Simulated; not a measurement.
# Se4Cu2Al2, HSE06: a self-consistent calculation at fixed positions

Program: an electronic-structure code (development build), plane waves with its own PAW datasets. The cell is a crystal's, with a point defect. It was generated, and needn't be a real material. It carries a charge of -1 e.

## Input

Lengths are in Å, energies in eV and positions fractional. Keys for the starting density, mixing and convergence are left out.

```yaml
crystal:
  lattice:
    - [-0.001409, 5.450209, 0.002082]
    - [5.448132, -0.001409, -0.004628]
    - [2.727933, 2.722343, -5.375714]
  atoms:
    - { symbol: Se, position: [0.377138, 0.376206, 0.752843] }
    - { symbol: Se, position: [0.629092, 0.136193, 0.238016] }
    - { symbol: Se, position: [0.87639, 0.877271, 0.74006] }
    - { symbol: Se, position: [0.122384, 0.632522, 0.245815] }
    - { symbol: Cu, position: [0.997006, 0.994316, 0.98967] }
    - { symbol: Al, position: [0.745938, 0.267329, 0.499884] }
    - { symbol: Al, position: [0.509764, 0.48123, 0.0003] }
    - { symbol: Cu, position: [0.261643, 0.758202, 0.49243] }
kpoints:
  mp_grid: { grid: [2, 2, 2], shift: [0, 0, 0] }
magnetization:
  spin_polarized: false
scf:
  occupations: { method: fermi_dirac, width: 0.0711 }
hamiltonian:
  pseudopotentials: { kind: paw }
  xc: hse06
total_charge: -1
basis:
  ecutwfc: 420
```

## Result

The hybrid ran on the mesh above. Its free energy and density were then corrected to a 4×4×4 mesh, by adding the change that a PBE run showed between the two meshes.

- Free energy: -36200.4823 eV per cell, -4525.0603 eV per atom (its zero depends on the PAW datasets)
- Valence electrons: 109
- k-points at the start of the run: 8
- Spin: not polarised

Electrons near each atom are the smooth valence density's integral over a sphere (radii in Å: Se 1.40, Cu 1.40, Al 1.40). The spheres may overlap, only waves up to 11 Å⁻¹ are summed, and the values aren't ionic charges.

| Atom | Electrons |
|---|---|
| Se 1 | 15.44 |
| Se 2 | 15.46 |
| Se 3 | 15.39 |
| Se 4 | 15.38 |
| Cu 5 | 18.90 |
| Al 6 | 2.52 |
| Al 7 | 2.61 |
| Cu 8 | 18.87 |

Long-wave Fourier components of the smooth valence density, as the integral over the cell of the density times exp(-iG·r), in electrons:

| h k l | d, Å | Re | Im |
|---|---|---|---|
| 0 0 1 | 5.374 | 0.78 | 0.31 |
| 0 1 1 | 4.863 | 15.1 | -14.9 |
| 1 0 0 | 4.862 | 14.6 | -14.6 |
| 1 0 1 | 4.859 | 15.0 | 16.2 |
| 0 1 0 | 4.856 | 16.0 | 15.6 |
| 1 -1 0 | 3.854 | 0.03 | -1.63 |
| 1 1 1 | 3.852 | -0.04 | 2.99 |
| 1 -1 -1 | 3.135 | 30.5 | -47.1 |
| 1 1 2 | 3.132 | 32.1 | -42.4 |
| 1 1 0 | 3.130 | 32.7 | 43.7 |
| 1 -1 1 | 3.129 | 28.0 | 45.7 |
| 0 1 2 | 2.996 | 14.0 | 14.8 |
| 1 0 -1 | 2.995 | 14.7 | 13.7 |
| 1 0 2 | 2.993 | 16.1 | -12.8 |

This state isn't known to be the ground state.
